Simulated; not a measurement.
# O4AsB, PBE: a self-consistent calculation at fixed positions

Program: an electronic-structure code (development build), plane waves with its own PAW datasets. The cell matches entry 1534965 of the Crystallography Open Database, at 1.047 times its volume per atom.

## Input

Lengths are in Å, energies in eV and positions fractional. Keys for the starting density, mixing and convergence are left out.

```yaml
crystal:
  lattice:
    - [0.0, 4.535045, 0.0]
    - [4.535045, 0.0, 0.0]
    - [2.267522, 2.267522, -3.459797]
  atoms:
    - { symbol: O, position: [0.40589, 0.29022, 0.73524] }
    - { symbol: O, position: [0.70978, 0.14113, 0.26476] }
    - { symbol: O, position: [0.85887, 0.97454, 0.73524] }
    - { symbol: O, position: [0.02546, 0.59411, 0.26476] }
    - { symbol: As, position: [0.0, 0.0, 0.0] }
    - { symbol: B, position: [0.75, 0.25, 0.5] }
kpoints:
  mp_grid: { grid: [5, 5, 5], shift: [0.0, 0.0, 0.5] }
magnetization:
  spin_polarized: false
scf:
  occupations: { method: fermi_dirac, width: 0.119 }
  lower_state_search: "off"
hamiltonian:
  pseudopotentials: { kind: paw }
  xc: pbe
basis:
  ecutwfc: 420
```

## Result

- Free energy: -7281.9026 eV per cell, -1213.6504 eV per atom (its zero depends on the PAW datasets)
- Energy extrapolated to zero smearing: -7281.9026 eV per cell
- Valence electrons: 42
- k-points at the start of the run: 21
- Spin: not polarised

Electrons near each atom are the smooth valence density's integral over a sphere (radii in Å: O 0.95, As 1.40, B 1.15). The spheres may overlap, only waves up to 11 Å⁻¹ are summed, and the values aren't ionic charges.

| Atom | Electrons |
|---|---|
| O 1 | 5.89 |
| O 2 | 5.89 |
| O 3 | 5.89 |
| O 4 | 5.89 |
| As 5 | 16.56 |
| B 6 | 4.71 |

Long-wave Fourier components of the smooth valence density, as its integral over the cell times exp(-iG·r), in electrons:

| h k l | d, Å | Re | Im |
|---|---|---|---|
| 0 1 0 | 3.793 | 13.7 | -6.65 |
| 0 1 1 | 3.793 | 13.7 | 6.65 |
| 1 0 0 | 3.793 | 13.7 | 6.65 |
| 1 0 1 | 3.793 | 13.7 | -6.65 |
| 0 0 1 | 3.460 | 7.44 | 0.00 |
| 1 1 1 | 3.207 | 7.42 | 0.00 |
| 1 -1 0 | 3.207 | 7.42 | 0.00 |
| 1 1 0 | 2.352 | 9.06 | 12.2 |
| 1 1 2 | 2.352 | 9.06 | -12.2 |
| 1 -1 1 | 2.352 | 9.06 | 12.2 |
| 1 -1 -1 | 2.352 | 9.06 | -12.2 |
| 0 2 1 | 2.268 | -0.90 | 0.00 |
| 2 0 1 | 2.268 | -0.90 | 0.00 |
| 0 1 2 | 2.056 | 5.32 | 2.22 |

This state isn't known to be the ground state.
